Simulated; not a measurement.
# O8W2Co2, PBE +U: a self-consistent calculation at fixed positions

Program: an electronic-structure code (development build), plane waves with its own PAW datasets. The cell matches entry 8103677 of the Crystallography Open Database, at 1.001 times its volume per atom.

## Input

Lengths are in Å, energies in eV and positions fractional. Keys for the starting density, mixing and convergence are left out.

```yaml
crystal:
  lattice:
    - [4.67073857, 0.0, 0.0]
    - [0.0, 5.68844307, 0.0]
    - [0.0, 0.0, 4.95249519]
  atoms:
    - { symbol: O, position: [0.254, 0.3757, 0.3939] }
    - { symbol: O, position: [0.746, 0.3757, 0.1061] }
    - { symbol: O, position: [0.746, 0.6243, 0.6061] }
    - { symbol: O, position: [0.254, 0.6243, 0.8939] }
    - { symbol: W, position: [0.0, 0.1773, 0.25] }
    - { symbol: W, position: [0.0, 0.8227, 0.75] }
    - { symbol: O, position: [0.2176, 0.108, 0.9321] }
    - { symbol: O, position: [0.7824, 0.108, 0.5679] }
    - { symbol: O, position: [0.7824, 0.892, 0.0679] }
    - { symbol: O, position: [0.2176, 0.892, 0.4321] }
    - { symbol: Co, position: [0.5, 0.6712, 0.25] }
    - { symbol: Co, position: [0.5, 0.3288, 0.75] }
kpoints:
  mp_grid: { grid: [4, 3, 4], shift: [0.5, 0.0, 0.5] }
magnetization:
  spin_polarized: true
scf:
  occupations: { method: cold, width: 0.0254 }
hamiltonian:
  pseudopotentials: { kind: paw }
  xc: pbe
  hubbard:
    projectors: all-electron-ortho-atomic
    sites: [{ species: Co, l: d, u_eff: 1.46 }]
basis:
  ecutwfc: 420
```

## Result

- Free energy: -35560.9544 eV per cell, -2963.4129 eV per atom (its zero depends on the PAW datasets)
- Energy extrapolated to zero smearing: -35560.9544 eV per cell
- Valence electrons: 110
- k-points at the start of the run: 24 (the crystal's symmetry wasn't imposed)
- Spin: collinear
- Total spin moment of the cell: about 0.0 μB

Electrons near each atom are the smooth valence density's integral over a sphere (radii in Å: O 0.95, W 1.40, Co 1.39). The spheres may overlap, only waves up to 11 Å⁻¹ are summed, and the values aren't ionic charges. The spin moments are the program's own, from other spheres that don't overlap.

| Atom | Electrons | Spin moment, μB |
|---|---|---|
| O 1 | 5.80 | 0.00 |
| O 2 | 5.80 | 0.00 |
| O 3 | 5.80 | 0.00 |
| O 4 | 5.80 | 0.00 |
| W 5 | 13.68 | 0.01 |
| W 6 | 13.68 | -0.01 |
| O 7 | 5.80 | 0.03 |
| O 8 | 5.80 | 0.03 |
| O 9 | 5.80 | -0.03 |
| O 10 | 5.80 | -0.03 |
| Co 11 | 16.38 | -2.49 |
| Co 12 | 16.38 | 2.49 |

Long-wave Fourier components of the smooth valence density, as its integral over the cell times exp(-iG·r), in electrons:

| h k l | d, Å | Re | Im |
|---|---|---|---|
| 0 1 0 | 5.688 | -3.09 | 0.00 |
| 1 0 0 | 4.671 | -5.12 | 0.00 |
| 0 1 1 | 3.735 | 4.77 | 0.00 |
| 0 1 -1 | 3.735 | -4.77 | 0.00 |
| 1 1 0 | 3.610 | 23.6 | 0.00 |
| 1 -1 0 | 3.610 | 23.6 | 0.00 |
| 1 1 1 | 2.917 | -32.9 | 0.00 |
| 1 1 -1 | 2.917 | 32.7 | 0.00 |
| 1 -1 1 | 2.917 | 32.9 | 0.00 |
| 1 -1 -1 | 2.917 | -32.7 | 0.00 |
| 0 2 0 | 2.844 | -17.8 | 0.00 |
| 0 0 2 | 2.476 | -19.7 | 0.00 |
| 0 2 1 | 2.466 | -11.7 | 0.00 |
| 0 2 -1 | 2.466 | 11.7 | 0.00 |

This state isn't known to be the ground state.
